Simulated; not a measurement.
# InDy, r2SCAN: a self-consistent calculation at fixed positions

Program: an electronic-structure code (development build), plane waves with its own PAW datasets. The cell matches entry 2310273 of the Crystallography Open Database, at 0.992 times its volume per atom.

## Input

Lengths are in Å, energies in eV and positions fractional. Keys for the starting density, mixing and convergence are left out.

```yaml
crystal:
  lattice:
    - [3.77626158, 0.0, 0.0]
    - [0.0, 3.77626158, 0.0]
    - [0.0, 0.0, 3.77626158]
  atoms:
    - { symbol: In, position: [0.5, 0.5, 0.5] }
    - { symbol: Dy, position: [0.0, 0.0, 0.0] }
kpoints:
  mp_grid: { grid: [5, 5, 5], shift: [0.0, 0.0, 0.0] }
magnetization:
  spin_polarized: false
scf:
  occupations: { method: fermi_dirac }
  lower_state_search: standard
hamiltonian:
  pseudopotentials: { kind: paw }
  xc: r2scan
basis:
  ecutwfc: 500
```

## Result

- Free energy: -16226.5185 eV per cell, -8113.2592 eV per atom (its zero depends on the PAW datasets)
- Energy extrapolated to zero smearing: -16226.3572 eV per cell
- Valence electrons: 33
- k-points at the start of the run: 63 (the crystal's symmetry wasn't imposed)
- Spin: not polarised

Electrons near each atom are the smooth valence density's integral over a sphere (radii in Å: In 1.40, Dy 1.40). The spheres may overlap, only waves up to 11 Å⁻¹ are summed, and the values aren't ionic charges.

| Atom | Electrons |
|---|---|
| In 1 | 11.54 |
| Dy 2 | 17.82 |

Long-wave Fourier components of the smooth valence density, as its integral over the cell times exp(-iG·r), in electrons:

| h k l | d, Å | Re | Im |
|---|---|---|---|
| 0 0 1 | 3.776 | 5.45 | 0.00 |
| 0 1 0 | 3.776 | 5.45 | 0.00 |
| 1 0 0 | 3.776 | 5.45 | 0.00 |
| 0 1 1 | 2.670 | 18.3 | 0.00 |
| 0 1 -1 | 2.670 | 18.3 | 0.00 |
| 1 0 1 | 2.670 | 18.3 | 0.00 |
| 1 0 -1 | 2.670 | 18.3 | 0.00 |
| 1 1 0 | 2.670 | 18.3 | 0.00 |
| 1 -1 0 | 2.670 | 18.3 | 0.00 |
| 1 1 1 | 2.180 | 4.41 | 0.00 |
| 1 1 -1 | 2.180 | 4.41 | 0.00 |
| 1 -1 1 | 2.180 | 4.41 | 0.00 |
| 1 -1 -1 | 2.180 | 4.41 | 0.00 |
| 0 0 2 | 1.888 | 12.4 | 0.00 |

This state isn't known to be the ground state.
